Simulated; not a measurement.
# C3SeO2H6, BLYP: a self-consistent calculation at fixed positions

Program: an electronic-structure code (development build), plane waves with its own PAW datasets. The system is an isolated atom, molecule or cluster in a periodic box.

## Input

Lengths are in Å, energies in eV and positions fractional. Keys for the starting density, mixing and convergence are left out.

```yaml
crystal:
  lattice:
    - [12.518737, 0.0, 0.0]
    - [0.0, 15.119715, 0.0]
    - [0.0, 0.0, 11.986975]
  atoms:
    - { symbol: C, position: [0.56133216, 0.567792026, 0.529939299] }
    - { symbol: C, position: [0.558322221, 0.494784047, 0.453789855] }
    - { symbol: Se, position: [0.620801189, 0.389235009, 0.49424728] }
    - { symbol: O, position: [0.504216509, 0.313966917, 0.482358942] }
    - { symbol: O, position: [0.430360586, 0.34638097, 0.551567155] }
    - { symbol: C, position: [0.514035139, 0.649171602, 0.499195067] }
    - { symbol: H, position: [0.606773506, 0.562243432, 0.60397929] }
    - { symbol: H, position: [0.508576184, 0.503251528, 0.39602071] }
    - { symbol: H, position: [0.379198811, 0.392057263, 0.500308165] }
    - { symbol: H, position: [0.434410472, 0.642896937, 0.46261075] }
    - { symbol: H, position: [0.558062904, 0.686033083, 0.450001549] }
    - { symbol: H, position: [0.487173226, 0.681682276, 0.580409507] }
kpoints:
  mp_grid: { grid: [1, 1, 1], shift: [0.0, 0.0, 0.0] }
magnetization:
  spin_polarized: false
scf:
  occupations: { method: fermi_dirac }
  lower_state_search: "off"
hamiltonian:
  pseudopotentials: { kind: paw }
  xc: blyp
basis:
  ecutwfc: 420
```

## Result

- Free energy: -7463.2645 eV per cell, -621.9387 eV per atom (its zero depends on the PAW datasets)
- Energy extrapolated to zero smearing: -7463.2645 eV per cell
- Valence electrons: 46
- k-points at the start of the run: 1
- Spin: not polarised

Electrons near each atom are the smooth valence density's integral over a sphere (radii in Å: C 1.06, Se 1.40, O 0.95, H 0.66). The spheres may overlap, only waves up to 11 Å⁻¹ are summed, and the values aren't ionic charges.

| Atom | Electrons |
|---|---|
| C 1 | 4.60 |
| C 2 | 4.52 |
| Se 3 | 15.43 |
| O 4 | 5.85 |
| O 5 | 5.87 |
| C 6 | 4.86 |
| H 7 | 0.92 |
| H 8 | 1.09 |
| H 9 | 0.75 |
| H 10 | 0.87 |
| H 11 | 1.02 |
| H 12 | 0.82 |

Long-wave Fourier components of the smooth valence density, as its integral over the cell times exp(-iG·r), in electrons:

| h k l | d, Å | Re | Im |
|---|---|---|---|
| 0 1 0 | 15.120 | -31.5 | -13.6 |
| 1 0 0 | 12.519 | -38.8 | 11.5 |
| 0 0 1 | 11.987 | -43.5 | 0.25 |
| 1 1 0 | 9.643 | 29.6 | 0.68 |
| 1 -1 0 | 9.643 | 22.7 | -19.9 |
| 0 1 1 | 9.393 | 29.8 | 13.3 |
| 0 1 -1 | 9.393 | 29.6 | 13.1 |
| 1 0 1 | 8.658 | 37.7 | -11.2 |
| 1 0 -1 | 8.658 | 35.5 | -10.9 |
| 0 2 0 | 7.560 | 1.83 | 16.0 |
| 1 1 1 | 7.513 | -28.9 | -2.12 |
| 1 1 -1 | 7.513 | -27.4 | 0.47 |
| 1 -1 1 | 7.513 | -21.6 | 20.2 |
| 1 -1 -1 | 7.513 | -20.6 | 18.3 |

This state isn't known to be the ground state.
